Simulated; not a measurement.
# Si4Mo4Pr2C2, PBE: a self-consistent calculation at fixed positions

Program: an electronic-structure code (development build), plane waves with its own PAW datasets. The cell is strained, with displaced atoms. It was generated, and needn't be a real material.

## Input

Lengths are in Å, energies in eV and positions fractional. Keys for the starting density, mixing and convergence are left out.

```yaml
crystal:
  lattice:
    - [8.583332, 0.01578, 0.060239]
    - [0.00789, 4.325725, -0.00094]
    - [0.038664, -0.001207, 5.362806]
  atoms:
    - { symbol: Si, position: [0.237653, 0.457495, 0.256563] }
    - { symbol: Si, position: [0.76165, 0.485935, 0.288431] }
    - { symbol: Si, position: [0.265857, 0.482968, 0.710078] }
    - { symbol: Si, position: [0.735781, 0.46633, 0.72402] }
    - { symbol: Mo, position: [0.982932, 0.503374, 0.984388] }
    - { symbol: Mo, position: [0.488867, 0.489956, 0.005404] }
    - { symbol: Mo, position: [0.260304, 0.006771, 0.013028] }
    - { symbol: Mo, position: [0.74173, 0.987376, 0.03731] }
    - { symbol: Pr, position: [0.006762, 0.011037, 0.503025] }
    - { symbol: Pr, position: [0.507316, 0.983602, 0.465851] }
    - { symbol: C, position: [0.991851, 0.961129, 0.985784] }
    - { symbol: C, position: [0.500355, 0.999091, 0.026883] }
kpoints:
  mp_grid: { grid: [2, 4, 4], shift: [0.5, 0.0, 0.0] }
magnetization:
  spin_polarized: false
scf:
  occupations: { method: fermi_dirac }
  lower_state_search: "off"
hamiltonian:
  pseudopotentials: { kind: paw }
  xc: pbe
basis:
  ecutwfc: 420
```

## Result

- Free energy: -36742.0697 eV per cell, -3061.8391 eV per atom (its zero depends on the PAW datasets)
- Energy extrapolated to zero smearing: -36741.6622 eV per cell
- Valence electrons: 106
- k-points at the start of the run: 16
- Spin: not polarised

Electrons near each atom are the smooth valence density's integral over a sphere (radii in Å: Si 1.40, Mo 1.40, Pr 1.40, C 1.06). The spheres may overlap, only waves up to 11 Å⁻¹ are summed, and the values aren't ionic charges.

| Atom | Electrons |
|---|---|
| Si 1 | 3.72 |
| Si 2 | 3.70 |
| Si 3 | 3.49 |
| Si 4 | 3.56 |
| Mo 5 | 12.91 |
| Mo 6 | 12.91 |
| Mo 7 | 12.91 |
| Mo 8 | 12.93 |
| Pr 9 | 10.41 |
| Pr 10 | 10.50 |
| C 11 | 3.85 |
| C 12 | 4.01 |

Long-wave Fourier components of the smooth valence density, as its integral over the cell times exp(-iG·r), in electrons:

| h k l | d, Å | Re | Im |
|---|---|---|---|
| 1 0 0 | 8.583 | -1.70 | 0.74 |
| 0 0 1 | 5.362 | 31.1 | -5.11 |
| 1 0 1 | 4.577 | 0.00 | 3.71 |
| 1 0 -1 | 4.519 | -2.87 | -3.64 |
| 0 1 0 | 4.326 | 14.1 | -0.52 |
| 2 0 0 | 4.291 | 13.9 | 2.77 |
| 1 1 0 | 3.869 | -2.64 | -0.04 |
| 1 -1 0 | 3.857 | 0.37 | -0.42 |
| 2 0 1 | 3.374 | -7.07 | 6.53 |
| 0 1 -1 | 3.368 | -7.07 | 5.32 |
| 0 1 1 | 3.366 | -6.82 | -4.27 |
| 2 0 -1 | 3.328 | -6.03 | 2.80 |
| 1 1 1 | 3.146 | -1.06 | 4.17 |
| 1 -1 1 | 3.141 | 1.57 | -1.53 |

This state isn't known to be the ground state.
